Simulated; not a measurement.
# Eu2As2O8, PBE: a self-consistent calculation at fixed positions

Program: an electronic-structure code (development build), plane waves with its own PAW datasets. The cell is strained, with displaced atoms. It was generated, and needn't be a real material.

## Input

Lengths are in Å, energies in eV and positions fractional. Keys for the starting density, mixing and convergence are left out.

```yaml
crystal:
  lattice:
    - [-3.700755, 3.376529, 3.131654]
    - [3.723646, -3.474533, 3.267468]
    - [3.638404, 3.412183, -3.241753]
  atoms:
    - { symbol: Eu, position: [0.880254, 0.114532, 0.735896] }
    - { symbol: Eu, position: [0.175156, 0.929155, 0.296514] }
    - { symbol: As, position: [0.629828, 0.388141, 0.223272] }
    - { symbol: As, position: [0.374421, 0.588211, 0.771939] }
    - { symbol: O, position: [0.246846, 0.173486, 0.049113] }
    - { symbol: O, position: [0.269843, 0.662298, 0.9803] }
    - { symbol: O, position: [0.634144, 0.211432, 0.410751] }
    - { symbol: O, position: [0.230838, 0.282322, 0.580029] }
    - { symbol: O, position: [0.756595, 0.809504, 0.979469] }
    - { symbol: O, position: [0.80088, 0.71036, 0.456967] }
    - { symbol: O, position: [0.368932, 0.759222, 0.545367] }
    - { symbol: O, position: [0.801146, 0.384776, 0.078164] }
kpoints:
  mp_grid: { grid: [4, 4, 4], shift: [0.0, 0.5, 0.0] }
magnetization:
  spin_polarized: false
scf:
  occupations: { method: fermi_dirac }
  lower_state_search: "off"
hamiltonian:
  pseudopotentials: { kind: paw }
  xc: pbe
basis:
  ecutwfc: 420
```

## Result

- Free energy: -31774.9065 eV per cell, -2647.9089 eV per atom (its zero depends on the PAW datasets)
- Energy extrapolated to zero smearing: -31774.0928 eV per cell
- Valence electrons: 112
- k-points at the start of the run: 32
- Spin: not polarised

Electrons near each atom are the smooth valence density's integral over a sphere (radii in Å: Eu 1.40, As 1.40, O 0.95). The spheres may overlap, only waves up to 11 Å⁻¹ are summed, and the values aren't ionic charges.

| Atom | Electrons |
|---|---|
| Eu 1 | 14.78 |
| Eu 2 | 14.90 |
| As 3 | 17.24 |
| As 4 | 17.02 |
| O 5 | 5.81 |
| O 6 | 5.82 |
| O 7 | 5.82 |
| O 8 | 6.00 |
| O 9 | 5.76 |
| O 10 | 5.81 |
| O 11 | 5.67 |
| O 12 | 5.94 |

Long-wave Fourier components of the smooth valence density, as its integral over the cell times exp(-iG·r), in electrons:

| h k l | d, Å | Re | Im |
|---|---|---|---|
| 1 -1 0 | 5.033 | 6.83 | -0.61 |
| 0 0 1 | 4.946 | -0.27 | -2.55 |
| 0 1 0 | 4.844 | -1.40 | -2.93 |
| 1 0 -1 | 4.812 | -4.91 | -1.02 |
| 0 1 -1 | 4.729 | -3.31 | 1.67 |
| 1 0 0 | 4.583 | -5.18 | -2.73 |
| 1 -1 -1 | 3.680 | 50.0 | -3.49 |
| 1 -1 1 | 3.393 | -46.1 | 7.99 |
| 1 1 -1 | 3.198 | 10.6 | -2.07 |
| 1 -2 0 | 2.929 | 12.8 | -2.49 |
| 1 0 -2 | 2.881 | 0.39 | -0.08 |
| 2 -1 -1 | 2.880 | -7.77 | 1.67 |
| 0 1 1 | 2.860 | -11.3 | -2.07 |
| 1 -2 1 | 2.826 | 14.1 | -5.25 |

This state isn't known to be the ground state.
